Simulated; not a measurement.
# TaSe2, r2SCANh: a self-consistent calculation at fixed positions

Program: an electronic-structure code (development build), plane waves with its own PAW datasets. The cell is a known structure type with other elements put in, at an estimated volume. It was generated, and needn't be a real material.

## Input

Lengths are in Å, energies in eV and positions fractional. Keys for the starting density, mixing and convergence are left out.

```yaml
crystal:
  lattice:
    - [1.88565, 3.266036, 0.0]
    - [-1.88565, 3.266036, 0.0]
    - [0.0, 0.0, 6.148469]
  atoms:
    - { symbol: Ta, position: [0.0, 0.0, 0.0] }
    - { symbol: Se, position: [0.3333, 0.3334, 0.25] }
    - { symbol: Se, position: [0.6667, 0.6666, 0.75] }
kpoints:
  mp_grid: { grid: [3, 3, 2], shift: [0, 0, 0] }
magnetization:
  spin_polarized: false
scf:
  occupations: { method: gaussian, width: 0.0468 }
hamiltonian:
  pseudopotentials: { kind: paw }
  xc: r2scanh
basis:
  ecutwfc: 500
```

## Result

The hybrid ran on the mesh above. Its free energy and density were then corrected to a 6×6×3 mesh, by adding the change that an r2SCAN run showed between the two meshes.

- Free energy: -20900.6192 eV per cell, -6966.8731 eV per atom (its zero depends on the PAW datasets)
- Valence electrons: 45
- k-points at the start of the run: 8
- Spin: not polarised

Electrons near each atom are the smooth valence density's integral over a sphere (radii in Å: Ta 1.40, Se 1.40). The spheres may overlap, only waves up to 11 Å⁻¹ are summed, and the values aren't ionic charges.

| Atom | Electrons |
|---|---|
| Ta 1 | 10.92 |
| Se 2 | 15.14 |
| Se 3 | 15.14 |

Long-wave Fourier components of the smooth valence density, as its integral over the cell times exp(-iG·r), in electrons:

| h k l | d, Å | Re | Im |
|---|---|---|---|
| 0 0 1 | 6.149 | 10.6 | 0.00 |
| 0 1 0 | 3.266 | -4.41 | 0.00 |
| 1 0 0 | 3.266 | -4.38 | 0.00 |
| 1 1 0 | 3.266 | -4.38 | 0.00 |
| 0 0 2 | 3.074 | -15.5 | 0.00 |
| 0 1 1 | 2.884 | -12.3 | 0.00 |
| 0 1 -1 | 2.884 | 24.5 | 0.00 |
| 1 0 1 | 2.884 | -12.2 | 0.00 |
| 1 0 -1 | 2.884 | 24.5 | 0.00 |
| 1 1 1 | 2.884 | 24.5 | 0.00 |
| 1 1 -1 | 2.884 | -12.2 | 0.00 |
| 0 1 2 | 2.239 | 12.8 | 0.00 |
| 0 1 -2 | 2.239 | 13.0 | 0.00 |
| 1 0 2 | 2.239 | 12.8 | 0.00 |

This state isn't known to be the ground state.
